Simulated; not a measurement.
# ZrB2Os3, PBE: a self-consistent calculation at fixed positions

Program: an electronic-structure code (development build), plane waves with its own PAW datasets. The cell is a known structure type with other elements put in, then strained and with its atoms displaced. It was generated, and needn't be a real material.

## Input

Lengths are in Å, energies in eV and positions fractional. Keys for the starting density, mixing and convergence are left out.

```yaml
crystal:
  lattice:
    - [5.550279, -0.027704, -0.035175]
    - [-2.799132, 4.687033, 0.016207]
    - [-0.018953, -0.000859, 2.958006]
  atoms:
    - { symbol: Zr, position: [0.975116, 0.951572, 0.980453] }
    - { symbol: B, position: [0.362307, 0.706199, 0.995943] }
    - { symbol: B, position: [0.653064, 0.30357, 0.06216] }
    - { symbol: Os, position: [0.531042, 0.964548, 0.592883] }
    - { symbol: Os, position: [0.446104, 0.513721, 0.600589] }
    - { symbol: Os, position: [0.043631, 0.504482, 0.5562] }
kpoints:
  mp_grid: { grid: [4, 4, 6], shift: [0.0, 0.5, 0.0] }
magnetization:
  spin_polarized: false
scf:
  occupations: { method: methfessel_paxton, width: 0.0766 }
  lower_state_search: "off"
hamiltonian:
  pseudopotentials: { kind: paw }
  xc: pbe
basis:
  ecutwfc: 420
```

## Result

- Free energy: -38643.7690 eV per cell, -6440.6282 eV per atom (its zero depends on the PAW datasets)
- Energy extrapolated to zero smearing: -38643.7690 eV per cell
- Valence electrons: 66
- k-points at the start of the run: 48
- Spin: not polarised

Electrons near each atom are the smooth valence density's integral over a sphere (radii in Å: Zr 1.40, B 1.15, Os 1.40). The spheres may overlap, only waves up to 11 Å⁻¹ are summed, and the values aren't ionic charges.

| Atom | Electrons |
|---|---|
| Zr 1 | 10.11 |
| B 2 | 5.00 |
| B 3 | 2.92 |
| Os 4 | 16.07 |
| Os 5 | 15.98 |
| Os 6 | 15.57 |

Long-wave Fourier components of the smooth valence density, as its integral over the cell times exp(-iG·r), in electrons:

| h k l | d, Å | Re | Im |
|---|---|---|---|
| 1 -1 0 | 4.793 | -6.12 | 12.3 |
| 1 0 0 | 4.751 | -6.11 | -3.68 |
| 0 1 0 | 4.673 | -5.74 | 6.95 |
| 0 0 1 | 2.958 | -14.7 | 13.8 |
| 2 -1 0 | 2.775 | 1.41 | -6.57 |
| 1 -2 0 | 2.728 | 1.23 | -3.14 |
| 1 1 0 | 2.705 | -1.22 | 6.35 |
| 1 -1 -1 | 2.529 | 14.9 | -5.74 |
| 1 0 -1 | 2.524 | 6.67 | 8.36 |
| 1 -1 1 | 2.505 | 5.84 | -8.60 |
| 0 1 -1 | 2.500 | 12.5 | 1.71 |
| 0 1 1 | 2.498 | 8.52 | -2.77 |
| 1 0 1 | 2.498 | 9.81 | -1.62 |
| 2 -2 0 | 2.397 | 18.6 | -4.45 |

This state isn't known to be the ground state.
